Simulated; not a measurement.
# H2Pt4, r2SCAN: a self-consistent calculation at fixed positions

Program: an electronic-structure code (development build), plane waves with its own PAW datasets. The cell is a known structure type with other elements put in, at an estimated volume. It was generated, and needn't be a real material.

## Input

Lengths are in Å, energies in eV and positions fractional. Keys for the starting density, mixing and convergence are left out.

```yaml
crystal:
  lattice:
    - [0.0, 3.308354, 3.308354]
    - [3.308354, 0.0, 3.308354]
    - [3.308354, 3.308354, 0.0]
  atoms:
    - { symbol: H, position: [0.0, 0.0, 0.0] }
    - { symbol: H, position: [0.25, 0.25, 0.25] }
    - { symbol: Pt, position: [0.625, 0.625, 0.625] }
    - { symbol: Pt, position: [0.125, 0.625, 0.625] }
    - { symbol: Pt, position: [0.625, 0.625, 0.125] }
    - { symbol: Pt, position: [0.625, 0.125, 0.625] }
kpoints:
  mp_grid: { grid: [5, 5, 5], shift: [0.0, 0.0, 0.0] }
magnetization:
  spin_polarized: false
scf:
  occupations: { method: fermi_dirac }
  lower_state_search: "off"
hamiltonian:
  pseudopotentials: { kind: paw }
  xc: r2scan
basis:
  ecutwfc: 500
```

## Result

- Free energy: -50166.5979 eV per cell, -8361.0996 eV per atom (its zero depends on the PAW datasets)
- Energy extrapolated to zero smearing: -50166.5390 eV per cell
- Valence electrons: 74
- k-points at the start of the run: 10
- Spin: not polarised

Electrons near each atom are the smooth valence density's integral over a sphere (radii in Å: H 0.66, Pt 1.40). The spheres may overlap, only waves up to 11 Å⁻¹ are summed, and the values aren't ionic charges.

| Atom | Electrons |
|---|---|
| H 1 | 0.44 |
| H 2 | 0.44 |
| Pt 3 | 18.13 |
| Pt 4 | 18.13 |
| Pt 5 | 18.13 |
| Pt 6 | 18.13 |

Long-wave Fourier components of the smooth valence density, as its integral over the cell times exp(-iG·r), in electrons:

| h k l | d, Å | Re | Im |
|---|---|---|---|
| 0 1 0 | 3.820 | -17.6 | 17.6 |
| 1 0 0 | 3.820 | -17.6 | 17.6 |
| 1 1 1 | 3.820 | -17.6 | -17.6 |
| 0 0 1 | 3.820 | -17.6 | 17.6 |
| 0 1 -1 | 2.339 | 0.76 | 0.00 |
| 1 0 -1 | 2.339 | 0.76 | 0.00 |
| 1 2 1 | 2.339 | 0.76 | 0.00 |
| 1 -1 0 | 2.339 | 0.76 | 0.00 |
| 2 1 1 | 2.339 | 0.76 | 0.00 |
| 1 1 2 | 2.339 | 0.76 | 0.00 |
| 0 2 1 | 1.995 | 9.37 | 9.37 |
| 1 -1 1 | 1.995 | 9.37 | -9.37 |
| 1 -1 -1 | 1.995 | 9.37 | 9.37 |
| 2 0 1 | 1.995 | 9.37 | 9.37 |

This state isn't known to be the ground state.
